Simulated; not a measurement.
# In4Co6S4, a composed functional: a self-consistent calculation at fixed positions

Program: an electronic-structure code (development build), plane waves with its own PAW datasets. The cell is a slab in vacuum. It was generated, and needn't be a real material.

## Input

Lengths are in Å, energies in eV and positions fractional. Keys for the starting density, mixing and convergence are left out.

```yaml
crystal:
  lattice:
    - [9.054751, 0.0, 0.0]
    - [-1.532066, -5.037021, 0.0]
    - [0.0, 0.0, 16.400719]
  atoms:
    - { symbol: In, position: [0.310124, 0.815158, 0.098492] }
    - { symbol: In, position: [0.762168, 0.566284, 0.227753] }
    - { symbol: Co, position: [0.808216, 0.309871, 0.099049] }
    - { symbol: Co, position: [0.271174, 0.058476, 0.235439] }
    - { symbol: Co, position: [0.311393, 0.317819, 0.096692] }
    - { symbol: Co, position: [0.757079, 0.081446, 0.232235] }
    - { symbol: Co, position: [0.078478, 0.471134, 0.021998] }
    - { symbol: Co, position: [0.533238, 0.17997, 0.17308] }
    - { symbol: S, position: [0.93622, 0.691236, 0.071728] }
    - { symbol: S, position: [0.402247, 0.445052, 0.219261] }
    - { symbol: S, position: [0.655354, 0.924375, 0.119632] }
    - { symbol: S, position: [0.110069, 0.684943, 0.254178] }
    - { symbol: In, position: [0.577714, 0.45061, 0.022949] }
    - { symbol: In, position: [0.036401, 0.186216, 0.159513] }
kpoints:
  mp_grid: { grid: [2, 4, 1], shift: [0.0, 0.0, 0.0] }
magnetization:
  spin_polarized: false
scf:
  occupations: { method: fermi_dirac }
  lower_state_search: "off"
hamiltonian:
  pseudopotentials: { kind: paw }
  xc:
    exchange: { pbe: { weight: 1.0, kappa: 1.279, mu: 0.25 } }
    correlation: lyp
basis:
  ecutwfc: 420
```

## Result

- Free energy: -57009.7751 eV per cell, -4072.1268 eV per atom (its zero depends on the PAW datasets)
- Energy extrapolated to zero smearing: -57009.4562 eV per cell
- Valence electrons: 178
- k-points at the start of the run: 6
- Spin: not polarised

Electrons near each atom are the smooth valence density's integral over a sphere (radii in Å: In 1.40, Co 1.39, S 1.32). The spheres may overlap, only waves up to 11 Å⁻¹ are summed, and the values aren't ionic charges.

| Atom | Electrons |
|---|---|
| In 1 | 11.54 |
| In 2 | 11.52 |
| Co 3 | 17.28 |
| Co 4 | 17.07 |
| Co 5 | 16.80 |
| Co 6 | 16.76 |
| Co 7 | 16.50 |
| Co 8 | 17.10 |
| S 9 | 5.57 |
| S 10 | 5.62 |
| S 11 | 5.72 |
| S 12 | 5.31 |
| In 13 | 11.39 |
| In 14 | 11.53 |

Long-wave Fourier components of the smooth valence density, as its integral over the cell times exp(-iG·r), in electrons:

| h k l | d, Å | Re | Im |
|---|---|---|---|
| 0 0 1 | 16.401 | 97.2 | -121 |
| 1 0 0 | 8.663 | -3.99 | -0.46 |
| 0 0 2 | 8.200 | -22.3 | -94.8 |
| 1 0 1 | 7.660 | 3.59 | 2.72 |
| 1 0 -1 | 7.660 | -3.37 | -11.4 |
| 1 0 2 | 5.955 | 8.33 | -3.24 |
| 1 0 -2 | 5.955 | 10.8 | -16.8 |
| 0 0 3 | 5.467 | -31.2 | -10.8 |
| 1 -1 0 | 5.038 | -17.9 | -13.5 |
| 0 1 0 | 5.037 | -7.86 | -47.1 |
| 1 -1 1 | 4.816 | -26.8 | 8.97 |
| 1 -1 -1 | 4.816 | 0.89 | -10.4 |
| 0 1 1 | 4.815 | -57.2 | -43.0 |
| 0 1 -1 | 4.815 | 10.8 | -13.1 |

This state isn't known to be the ground state.
